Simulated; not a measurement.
# Ba2Mg2F8, r2SCAN: a self-consistent calculation at fixed positions

Program: an electronic-structure code (development build), plane waves with its own PAW datasets. The cell is a slab in vacuum. It was generated, and needn't be a real material.

## Input

Lengths are in Å, energies in eV and positions fractional. Keys for the starting density, mixing and convergence are left out.

```yaml
crystal:
  lattice:
    - [7.600841, 0.0, 0.0]
    - [-0.120491, 5.828666, 0.0]
    - [0.0, 0.0, 20.44503387]
  atoms:
    - { symbol: Ba, position: [0.200604, 0.515348, 0.58425112] }
    - { symbol: Ba, position: [0.605246, 0.919078, 0.52596913] }
    - { symbol: Mg, position: [0.099982, 0.038215, 0.48269338] }
    - { symbol: Mg, position: [0.785465, 0.493492, 0.42800688] }
    - { symbol: F, position: [0.300969, 0.154974, 0.48740835] }
    - { symbol: F, position: [0.574237, 0.665276, 0.41574888] }
    - { symbol: F, position: [0.284, 0.713315, 0.47820293] }
    - { symbol: F, position: [0.644871, 0.280779, 0.42685688] }
    - { symbol: F, position: [0.049069, 0.35093, 0.46684537] }
    - { symbol: F, position: [0.92223, 0.815649, 0.45518506] }
    - { symbol: F, position: [0.04693, 0.03073, 0.56214386] }
    - { symbol: F, position: [0.769697, 0.511893, 0.52546297] }
kpoints:
  mp_grid: { grid: [3, 3, 1], shift: [0.0, 0.0, 0.0] }
magnetization:
  spin_polarized: false
scf:
  occupations: { method: fermi_dirac, width: 0.0882 }
  lower_state_search: "off"
hamiltonian:
  pseudopotentials: { kind: paw }
  xc: r2scan
efield:
  axis: 3
  dipole_correction: true
basis:
  ecutwfc: 500
```

## Result

- Free energy: -22272.9143 eV per cell, -1856.0762 eV per atom (its zero depends on the PAW datasets)
- Energy extrapolated to zero smearing: -22272.8811 eV per cell
- Valence electrons: 96
- k-points at the start of the run: 5
- Spin: not polarised

Electrons near each atom are the smooth valence density's integral over a sphere (radii in Å: Ba 1.40, Mg 1.40, F 0.96). The spheres may overlap, only waves up to 11 Å⁻¹ are summed, and the values aren't ionic charges.

| Atom | Electrons |
|---|---|
| Ba 1 | 7.26 |
| Ba 2 | 7.26 |
| Mg 3 | 11.45 |
| Mg 4 | 10.48 |
| F 5 | 6.81 |
| F 6 | 6.69 |
| F 7 | 6.66 |
| F 8 | 6.80 |
| F 9 | 6.75 |
| F 10 | 6.75 |
| F 11 | 6.79 |
| F 12 | 6.71 |

Long-wave Fourier components of the smooth valence density, as its integral over the cell times exp(-iG·r), in electrons:

| h k l | d, Å | Re | Im |
|---|---|---|---|
| 0 0 1 | 20.445 | -89.8 | -7.07 |
| 0 0 2 | 10.223 | 73.0 | 13.4 |
| 1 0 0 | 7.599 | 11.5 | 2.10 |
| 1 0 1 | 7.123 | -2.74 | 2.46 |
| 1 0 -1 | 7.123 | -20.1 | -5.06 |
| 0 0 3 | 6.815 | -50.3 | -18.0 |
| 1 0 2 | 6.099 | -2.94 | -6.89 |
| 1 0 -2 | 6.099 | 25.4 | 4.68 |
| 0 1 0 | 5.829 | -4.84 | 1.72 |
| 0 1 1 | 5.605 | 3.29 | 2.73 |
| 0 1 -1 | 5.605 | 2.80 | -5.50 |
| 0 0 4 | 5.111 | 27.1 | 20.0 |
| 1 0 3 | 5.074 | 3.86 | 9.91 |
| 1 0 -3 | 5.074 | -25.1 | -0.07 |

This state isn't known to be the ground state.
